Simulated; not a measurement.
# CrZn11F24, PBE +U: a self-consistent calculation at fixed positions

Program: an electronic-structure code (development build), plane waves with its own PAW datasets. The cell is a crystal's, with a point defect. It was generated, and needn't be a real material.

## Input

Lengths are in Å, energies in eV and positions fractional. Keys for the starting density, mixing and convergence are left out.

```yaml
crystal:
  lattice:
    - [4.74226259, 4.74226259, 0.0]
    - [-4.74226259, 4.74226259, 0.0]
    - [0.0, 0.0, 9.38967993]
  atoms:
    - { symbol: Cr, position: [0.0, 0.0, 0.0], spin: 4.0 }
    - { symbol: Zn, position: [0.0, 0.0, 0.333333333] }
    - { symbol: Zn, position: [0.0, 0.0, 0.666666667] }
    - { symbol: Zn, position: [0.5, 0.5, 0.0] }
    - { symbol: Zn, position: [0.5, 0.5, 0.333333333] }
    - { symbol: Zn, position: [0.5, 0.5, 0.666666667] }
    - { symbol: Zn, position: [0.5, 0.0, 0.166666667] }
    - { symbol: Zn, position: [0.5, 0.0, 0.5] }
    - { symbol: Zn, position: [0.5, 0.0, 0.833333333] }
    - { symbol: Zn, position: [0.0, 0.5, 0.166666667] }
    - { symbol: Zn, position: [0.0, 0.5, 0.5] }
    - { symbol: Zn, position: [0.0, 0.5, 0.833333333] }
    - { symbol: F, position: [0.30736583, 0.0, 0.0] }
    - { symbol: F, position: [0.304, 0.0, 0.333333333] }
    - { symbol: F, position: [0.304, 0.0, 0.666666667] }
    - { symbol: F, position: [0.804, 0.5, 0.0] }
    - { symbol: F, position: [0.804, 0.5, 0.333333333] }
    - { symbol: F, position: [0.804, 0.5, 0.666666667] }
    - { symbol: F, position: [0.69263417, 0.0, 0.0] }
    - { symbol: F, position: [0.696, 0.0, 0.333333333] }
    - { symbol: F, position: [0.696, 0.0, 0.666666667] }
    - { symbol: F, position: [0.196, 0.5, 0.0] }
    - { symbol: F, position: [0.196, 0.5, 0.333333333] }
    - { symbol: F, position: [0.196, 0.5, 0.666666667] }
    - { symbol: F, position: [0.5, 0.696, 0.166666667] }
    - { symbol: F, position: [0.5, 0.696, 0.5] }
    - { symbol: F, position: [0.5, 0.696, 0.833333333] }
    - { symbol: F, position: [0.0, 0.19816481, 0.168507492] }
    - { symbol: F, position: [0.0, 0.196, 0.5] }
    - { symbol: F, position: [0.0, 0.19816481, 0.831492508] }
    - { symbol: F, position: [0.5, 0.304, 0.166666667] }
    - { symbol: F, position: [0.5, 0.304, 0.5] }
    - { symbol: F, position: [0.5, 0.304, 0.833333333] }
    - { symbol: F, position: [0.0, 0.80183519, 0.168507492] }
    - { symbol: F, position: [0.0, 0.804, 0.5] }
    - { symbol: F, position: [0.0, 0.80183519, 0.831492508] }
kpoints:
  mp_grid: { grid: [3, 3, 2], shift: [0.0, 0.0, 0.0] }
magnetization:
  spin_polarized: true
scf:
  occupations: { method: fermi_dirac }
hamiltonian:
  pseudopotentials: { kind: paw }
  xc: pbe
  hubbard:
    projectors: all-electron-ortho-atomic
    sites: [{ species: Cr, l: d, u_eff: 2.69 }]
basis:
  ecutwfc: 420
```

## Result

- Free energy: -59302.1802 eV per cell, -1647.2828 eV per atom (its zero depends on the PAW datasets)
- Energy extrapolated to zero smearing: -59302.1657 eV per cell
- Valence electrons: 314
- k-points at the start of the run: 8
- Spin: collinear

Electrons near each atom are the smooth valence density's integral over a sphere (radii in Å: Cr 1.40, Zn 1.40, F 0.96). The spheres may overlap, only waves up to 11 Å⁻¹ are summed, and the values aren't ionic charges. The spin moments are the program's own, from other spheres that don't overlap.

| Atom | Electrons | Spin moment, μB |
|---|---|---|
| Cr 1 | 13.38 | 3.16 |
| Zn 2 | 11.57 | 0.00 |
| Zn 3 | 11.57 | 0.00 |
| Zn 4 | 11.56 | 0.00 |
| Zn 5 | 11.55 | 0.00 |
| Zn 6 | 11.55 | 0.00 |
| Zn 7 | 11.57 | 0.00 |
| Zn 8 | 11.55 | 0.00 |
| Zn 9 | 11.57 | 0.00 |
| Zn 10 | 11.58 | 0.00 |
| Zn 11 | 11.55 | 0.00 |
| Zn 12 | 11.58 | 0.00 |
| F 13 | 6.75 | 0.00 |
| F 14 | 6.74 | 0.00 |
| F 15 | 6.74 | 0.00 |
| F 16 | 6.74 | 0.00 |
| F 17 | 6.74 | 0.00 |
| F 18 | 6.74 | 0.00 |
| F 19 | 6.75 | 0.00 |
| F 20 | 6.74 | 0.00 |
| F 21 | 6.74 | 0.00 |
| F 22 | 6.74 | 0.00 |
| F 23 | 6.74 | 0.00 |
| F 24 | 6.74 | 0.00 |
| F 25 | 6.74 | 0.00 |
| F 26 | 6.74 | 0.00 |
| F 27 | 6.74 | 0.00 |
| F 28 | 6.76 | 0.02 |
| F 29 | 6.74 | 0.00 |
| F 30 | 6.76 | 0.02 |
| F 31 | 6.74 | 0.00 |
| F 32 | 6.74 | 0.00 |
| F 33 | 6.74 | 0.00 |
| F 34 | 6.76 | 0.02 |
| F 35 | 6.74 | 0.00 |
| F 36 | 6.76 | 0.02 |

Eigenvalues of the Hubbard occupation matrices (spin up; spin down):

- Cr 1 3d: 0.15 0.94 0.99 0.99 0.99; 0.03 0.04 0.04 0.10 0.11

Long-wave Fourier components of the smooth valence density, as its integral over the cell times exp(-iG·r), in electrons:

| h k l | d, Å | Re | Im |
|---|---|---|---|
| 0 0 1 | 9.390 | 1.53 | 0.00 |
| 0 1 0 | 6.707 | 1.32 | 0.00 |
| 1 0 0 | 6.707 | 1.48 | 0.00 |
| 0 1 1 | 5.457 | 1.30 | 0.00 |
| 0 1 -1 | 5.457 | 1.30 | 0.00 |
| 1 0 1 | 5.457 | 1.08 | 0.00 |
| 1 0 -1 | 5.457 | 1.08 | 0.00 |
| 1 1 0 | 4.742 | 0.91 | 0.00 |
| 1 -1 0 | 4.742 | 0.91 | 0.00 |
| 0 0 2 | 4.695 | 0.92 | 0.00 |
| 1 1 1 | 4.233 | 0.91 | 0.00 |
| 1 1 -1 | 4.233 | 0.91 | 0.00 |
| 1 -1 1 | 4.233 | 0.91 | 0.00 |
| 1 -1 -1 | 4.233 | 0.91 | 0.00 |

This state isn't known to be the ground state.
